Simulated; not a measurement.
# Sn3Ho, PBE: a self-consistent calculation at fixed positions

Program: an electronic-structure code (development build), plane waves with its own PAW datasets. The cell is a known structure type with other elements put in, then strained and with its atoms displaced. It was generated, and needn't be a real material.

## Input

Lengths are in Å, energies in eV and positions fractional. Keys for the starting density, mixing and convergence are left out.

```yaml
crystal:
  lattice:
    - [4.61577, -0.015743, -0.015653]
    - [-0.015743, 4.613886, 0.011534]
    - [-0.015653, 0.011534, 4.611872]
  atoms:
    - { symbol: Sn, position: [0.92935, 0.525735, 0.486859] }
    - { symbol: Sn, position: [0.51934, 0.987344, 0.503406] }
    - { symbol: Sn, position: [0.50876, 0.532226, 0.03057] }
    - { symbol: Ho, position: [0.0032, 0.025507, 0.01367] }
kpoints:
  mp_grid: { grid: [4, 4, 4], shift: [0.0, 0.5, 0.5] }
magnetization:
  spin_polarized: false
scf:
  occupations: { method: fermi_dirac }
  lower_state_search: "off"
hamiltonian:
  pseudopotentials: { kind: paw }
  xc: pbe
basis:
  ecutwfc: 420
```

## Result

- Free energy: -29391.1891 eV per cell, -7347.7973 eV per atom (its zero depends on the PAW datasets)
- Energy extrapolated to zero smearing: -29390.8654 eV per cell
- Valence electrons: 63
- k-points at the start of the run: 32
- Spin: not polarised

Electrons near each atom are the smooth valence density's integral over a sphere (radii in Å: Sn 1.40, Ho 1.40). The spheres may overlap, only waves up to 11 Å⁻¹ are summed, and the values aren't ionic charges.

| Atom | Electrons |
|---|---|
| Sn 1 | 12.34 |
| Sn 2 | 12.32 |
| Sn 3 | 12.31 |
| Ho 4 | 19.01 |

Long-wave Fourier components of the smooth valence density, as its integral over the cell times exp(-iG·r), in electrons:

| h k l | d, Å | Re | Im |
|---|---|---|---|
| 1 0 0 | 4.616 | 5.22 | 6.18 |
| 0 1 0 | 4.614 | 6.28 | 2.05 |
| 0 0 1 | 4.612 | 5.95 | -4.18 |
| 1 -1 0 | 3.274 | 7.05 | 0.06 |
| 1 0 -1 | 3.273 | 6.12 | -4.19 |
| 0 1 1 | 3.270 | 5.79 | -1.34 |
| 0 1 -1 | 3.254 | 5.30 | -3.94 |
| 1 1 0 | 3.252 | 5.37 | -6.81 |
| 1 0 1 | 3.251 | 6.81 | -5.00 |
| 1 -1 -1 | 2.680 | 32.7 | 7.60 |
| 1 -1 1 | 2.659 | 32.3 | 3.36 |
| 1 1 -1 | 2.659 | 34.0 | -0.34 |
| 1 1 1 | 2.656 | 32.5 | -4.29 |
| 2 0 0 | 2.308 | 27.1 | 2.27 |

This state isn't known to be the ground state.
